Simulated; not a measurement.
# C4Ru4, LDA: a self-consistent calculation at fixed positions

Program: an electronic-structure code (development build), plane waves with its own PAW datasets. The cell is a known structure type with other elements put in, at an estimated volume. It was generated, and needn't be a real material.

## Input

Lengths are in Å, energies in eV and positions fractional. Keys for the starting density, mixing and convergence are left out.

```yaml
crystal:
  lattice:
    - [4.88236611, 0.0, 0.0]
    - [0.0, 2.8206691, 0.0]
    - [0.0, 0.0, 5.51045019]
  atoms:
    - { symbol: C, position: [0.19, 0.25, 0.57] }
    - { symbol: C, position: [0.31, 0.75, 0.07] }
    - { symbol: C, position: [0.69, 0.25, 0.93] }
    - { symbol: C, position: [0.81, 0.75, 0.43] }
    - { symbol: Ru, position: [0.005, 0.25, 0.2] }
    - { symbol: Ru, position: [0.495, 0.75, 0.7] }
    - { symbol: Ru, position: [0.505, 0.25, 0.3] }
    - { symbol: Ru, position: [0.995, 0.75, 0.8] }
kpoints:
  mp_grid: { grid: [4, 6, 3], shift: [0.0, 0.5, 0.5] }
magnetization:
  spin_polarized: false
scf:
  occupations: { method: fermi_dirac }
hamiltonian:
  pseudopotentials: { kind: paw }
  xc: lda
total_charge: -1
basis:
  ecutwfc: 420
```

## Result

- Free energy: -23977.8251 eV per cell, -2997.2281 eV per atom (its zero depends on the PAW datasets)
- Energy extrapolated to zero smearing: -23977.7450 eV per cell
- Valence electrons: 81
- k-points at the start of the run: 18
- Spin: not polarised

Electrons near each atom are the smooth valence density's integral over a sphere (radii in Å: C 1.06, Ru 1.40). The spheres may overlap, only waves up to 11 Å⁻¹ are summed, and the values aren't ionic charges.

| Atom | Electrons |
|---|---|
| C 1 | 3.95 |
| C 2 | 3.95 |
| C 3 | 3.95 |
| C 4 | 3.95 |
| Ru 5 | 16.12 |
| Ru 6 | 16.12 |
| Ru 7 | 16.12 |
| Ru 8 | 16.12 |

Long-wave Fourier components of the smooth valence density, as its integral over the cell times exp(-iG·r), in electrons:

| h k l | d, Å | Re | Im |
|---|---|---|---|
| 1 0 1 | 3.654 | 10.2 | 0.00 |
| 1 0 -1 | 3.654 | 10.2 | 0.00 |
| 0 0 2 | 2.755 | -23.4 | 0.00 |
| 0 1 1 | 2.511 | -27.3 | 0.00 |
| 0 1 -1 | 2.511 | 27.3 | 0.00 |
| 2 0 0 | 2.441 | 25.7 | 0.00 |
| 1 0 2 | 2.400 | -5.39 | 0.00 |
| 1 0 -2 | 2.400 | 5.39 | 0.00 |
| 1 1 1 | 2.233 | 4.77 | 0.00 |
| 1 1 -1 | 2.233 | 4.77 | 0.00 |
| 1 -1 1 | 2.233 | -4.77 | 0.00 |
| 1 -1 -1 | 2.233 | -4.77 | 0.00 |
| 2 0 1 | 2.232 | 0.13 | 0.00 |
| 2 0 -1 | 2.232 | -0.13 | 0.00 |

This state isn't known to be the ground state.
